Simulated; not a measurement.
# BaMg2B2, PBE: a self-consistent calculation at fixed positions

Program: an electronic-structure code (development build), plane waves with its own PAW datasets. The cell is a known structure type with other elements put in, at an estimated volume. It was generated, and needn't be a real material.

## Input

Lengths are in Å, energies in eV and positions fractional. Keys for the starting density, mixing and convergence are left out.

```yaml
crystal:
  lattice:
    - [0.0, 4.346831, 0.0]
    - [4.346831, 0.0, 0.0]
    - [2.173415, 2.173415, -5.183479]
  atoms:
    - { symbol: Ba, position: [0.0, 0.0, 0.0] }
    - { symbol: Mg, position: [0.75, 0.25, 0.5] }
    - { symbol: Mg, position: [0.25, 0.75, 0.5] }
    - { symbol: B, position: [0.388, 0.388, 0.224] }
    - { symbol: B, position: [0.612, 0.612, 0.776] }
kpoints:
  mp_grid: { grid: [5, 5, 4], shift: [0.5, 0.5, 0.0] }
magnetization:
  spin_polarized: false
scf:
  occupations: { method: fermi_dirac }
  lower_state_search: "off"
hamiltonian:
  pseudopotentials: { kind: paw }
  xc: pbe
basis:
  ecutwfc: 420
```

## Result

- Free energy: -10106.6193 eV per cell, -2021.3239 eV per atom (its zero depends on the PAW datasets)
- Energy extrapolated to zero smearing: -10106.5755 eV per cell
- Valence electrons: 36
- k-points at the start of the run: 33
- Spin: not polarised

Electrons near each atom are the smooth valence density's integral over a sphere (radii in Å: Ba 1.40, Mg 1.40, B 1.15). The spheres may overlap, only waves up to 11 Å⁻¹ are summed, and the values aren't ionic charges.

| Atom | Electrons |
|---|---|
| Ba 1 | 7.43 |
| Mg 2 | 9.03 |
| Mg 3 | 9.03 |
| B 4 | 2.33 |
| B 5 | 2.33 |

Long-wave Fourier components of the smooth valence density, as its integral over the cell times exp(-iG·r), in electrons:

| h k l | d, Å | Re | Im |
|---|---|---|---|
| 0 0 1 | 5.184 | -9.76 | 0.00 |
| 0 1 0 | 4.009 | 2.18 | 0.00 |
| 0 1 1 | 4.009 | 2.19 | 0.00 |
| 1 0 0 | 4.009 | 2.18 | 0.00 |
| 1 0 1 | 4.009 | 2.19 | 0.00 |
| 1 1 1 | 3.074 | -8.02 | 0.00 |
| 1 -1 0 | 3.074 | -8.03 | 0.00 |
| 0 1 2 | 2.705 | 4.01 | 0.00 |
| 1 0 2 | 2.705 | 4.01 | 0.00 |
| 0 1 -1 | 2.705 | 4.01 | 0.00 |
| 1 0 -1 | 2.705 | 4.01 | 0.00 |
| 1 1 0 | 2.644 | 16.3 | 0.00 |
| 1 1 2 | 2.644 | 16.3 | 0.00 |
| 1 -1 1 | 2.644 | 16.3 | 0.00 |

This state isn't known to be the ground state.
